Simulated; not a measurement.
# H2Li2O4, r2SCAN: a self-consistent calculation at fixed positions

Program: an electronic-structure code (development build), plane waves with its own PAW datasets. The cell is a known structure type with other elements put in, then strained and with its atoms displaced. It was generated, and needn't be a real material.

## Input

Lengths are in Å, energies in eV and positions fractional. Keys for the starting density, mixing and convergence are left out.

```yaml
crystal:
  lattice:
    - [0.035904, 3.952208, -0.096265]
    - [3.76277, 0.035904, -0.030841]
    - [1.932263, 2.09683, -4.23551]
  atoms:
    - { symbol: H, position: [0.955946, 0.051576, 0.028623] }
    - { symbol: H, position: [0.715993, 0.246769, 0.509662] }
    - { symbol: Li, position: [0.521003, 0.558342, 0.914805] }
    - { symbol: Li, position: [0.244985, 0.730308, 0.523626] }
    - { symbol: O, position: [0.253459, 0.297077, 0.478114] }
    - { symbol: O, position: [0.020139, 0.562979, 0.955223] }
    - { symbol: O, position: [0.56015, 0.003804, 0.955591] }
    - { symbol: O, position: [0.779698, 0.676045, 0.52133] }
kpoints:
  mp_grid: { grid: [5, 5, 4], shift: [0.5, 0.0, 0.0] }
magnetization:
  spin_polarized: false
scf:
  occupations: { method: fermi_dirac }
  lower_state_search: "off"
hamiltonian:
  pseudopotentials: { kind: paw }
  xc: r2scan
basis:
  ecutwfc: 500
```

## Result

- Free energy: -2703.2565 eV per cell, -337.9071 eV per atom (its zero depends on the PAW datasets)
- Energy extrapolated to zero smearing: -2703.1203 eV per cell
- Valence electrons: 32
- k-points at the start of the run: 51
- Spin: not polarised

Electrons near each atom are the smooth valence density's integral over a sphere (radii in Å: H 0.66, Li 1.40, O 0.95). The spheres may overlap, only waves up to 11 Å⁻¹ are summed, and the values aren't ionic charges.

| Atom | Electrons |
|---|---|
| H 1 | 0.33 |
| H 2 | 0.34 |
| Li 3 | 4.95 |
| Li 4 | 4.70 |
| O 5 | 5.33 |
| O 6 | 5.38 |
| O 7 | 5.34 |
| O 8 | 5.42 |

Long-wave Fourier components of the smooth valence density, as its integral over the cell times exp(-iG·r), in electrons:

| h k l | d, Å | Re | Im |
|---|---|---|---|
| 0 0 1 | 4.168 | -0.59 | 4.23 |
| 1 0 1 | 3.637 | -3.17 | 2.21 |
| 1 0 0 | 3.503 | -0.47 | -0.04 |
| 0 1 1 | 3.449 | 0.54 | -0.23 |
| 0 1 0 | 3.409 | -4.86 | 3.53 |
| 1 1 1 | 2.748 | 0.02 | 1.22 |
| 1 -1 0 | 2.699 | -0.66 | -0.34 |
| 1 1 2 | 2.344 | -10.4 | 0.00 |
| 1 0 2 | 2.326 | 1.00 | -2.04 |
| 1 -1 1 | 2.289 | -8.80 | 0.49 |
| 0 1 2 | 2.252 | -1.99 | 1.18 |
| 1 1 0 | 2.248 | -8.94 | 2.67 |
| 1 -1 -1 | 2.243 | -8.83 | 3.20 |
| 1 0 -1 | 2.222 | -0.46 | 3.19 |

This state isn't known to be the ground state.
